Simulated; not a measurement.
# Li4O8W2, r2SCAN: a self-consistent calculation at fixed positions

Program: an electronic-structure code (development build), plane waves with its own PAW datasets. The cell is strained, with displaced atoms. It was generated, and needn't be a real material.

## Input

Lengths are in Å, energies in eV and positions fractional. Keys for the starting density, mixing and convergence are left out.

```yaml
crystal:
  lattice:
    - [4.994088, 3.046823, 0.031289]
    - [4.930407, -2.942355, 0.090184]
    - [-0.012262, 0.049976, -5.05041]
  atoms:
    - { symbol: Li, position: [0.200478, 0.448917, 0.81071] }
    - { symbol: Li, position: [0.55225, 0.788979, 0.694255] }
    - { symbol: Li, position: [0.815731, 0.516236, 0.190611] }
    - { symbol: Li, position: [0.438822, 0.214266, 0.298814] }
    - { symbol: O, position: [0.513913, 0.194195, 0.647364] }
    - { symbol: O, position: [0.762455, 0.529882, 0.875257] }
    - { symbol: O, position: [0.519855, 0.747297, 0.373974] }
    - { symbol: O, position: [0.227333, 0.470249, 0.124169] }
    - { symbol: O, position: [0.043548, 0.188187, 0.454203] }
    - { symbol: O, position: [0.818289, 0.958341, 0.077292] }
    - { symbol: O, position: [0.977915, 0.828709, 0.559472] }
    - { symbol: O, position: [0.189534, 0.039986, 0.936215] }
    - { symbol: W, position: [0.835119, 0.182367, 0.774031] }
    - { symbol: W, position: [0.17024, 0.846899, 0.257195] }
kpoints:
  mp_grid: { grid: [4, 4, 4], shift: [0.0, 0.5, 0.0] }
magnetization:
  spin_polarized: false
scf:
  occupations: { method: fermi_dirac }
  lower_state_search: "off"
hamiltonian:
  pseudopotentials: { kind: paw }
  xc: r2scan
basis:
  ecutwfc: 500
```

## Result

- Free energy: -26171.8303 eV per cell, -1869.4165 eV per atom (its zero depends on the PAW datasets)
- Energy extrapolated to zero smearing: -26171.8303 eV per cell
- Valence electrons: 88
- k-points at the start of the run: 32
- Spin: not polarised

Electrons near each atom are the smooth valence density's integral over a sphere (radii in Å: Li 1.40, O 0.95, W 1.40). The spheres may overlap, only waves up to 11 Å⁻¹ are summed, and the values aren't ionic charges.

| Atom | Electrons |
|---|---|
| Li 1 | 4.26 |
| Li 2 | 4.57 |
| Li 3 | 4.35 |
| Li 4 | 4.11 |
| O 5 | 5.70 |
| O 6 | 5.79 |
| O 7 | 5.74 |
| O 8 | 5.72 |
| O 9 | 5.76 |
| O 10 | 5.69 |
| O 11 | 5.76 |
| O 12 | 5.74 |
| W 13 | 12.82 |
| W 14 | 12.77 |

Long-wave Fourier components of the smooth valence density, as its integral over the cell times exp(-iG·r), in electrons:

| h k l | d, Å | Re | Im |
|---|---|---|---|
| 1 0 0 | 5.175 | 13.0 | -0.05 |
| 0 1 0 | 5.079 | 13.1 | -1.30 |
| 0 0 1 | 5.049 | 1.51 | 0.32 |
| 1 1 0 | 4.961 | 14.3 | -2.93 |
| 1 0 1 | 3.631 | -12.2 | 0.58 |
| 0 1 -1 | 3.626 | -20.6 | -2.30 |
| 1 0 -1 | 3.597 | 19.8 | 1.54 |
| 1 1 -1 | 3.566 | -1.50 | 1.02 |
| 0 1 1 | 3.537 | 10.7 | -1.87 |
| 1 1 1 | 3.513 | -0.48 | 0.44 |
| 1 -1 0 | 2.994 | 3.18 | -0.20 |
| 2 1 0 | 2.922 | 14.7 | 0.05 |
| 1 2 0 | 2.869 | 16.1 | 2.55 |
| 1 -1 1 | 2.598 | 0.14 | -2.00 |

This state isn't known to be the ground state.
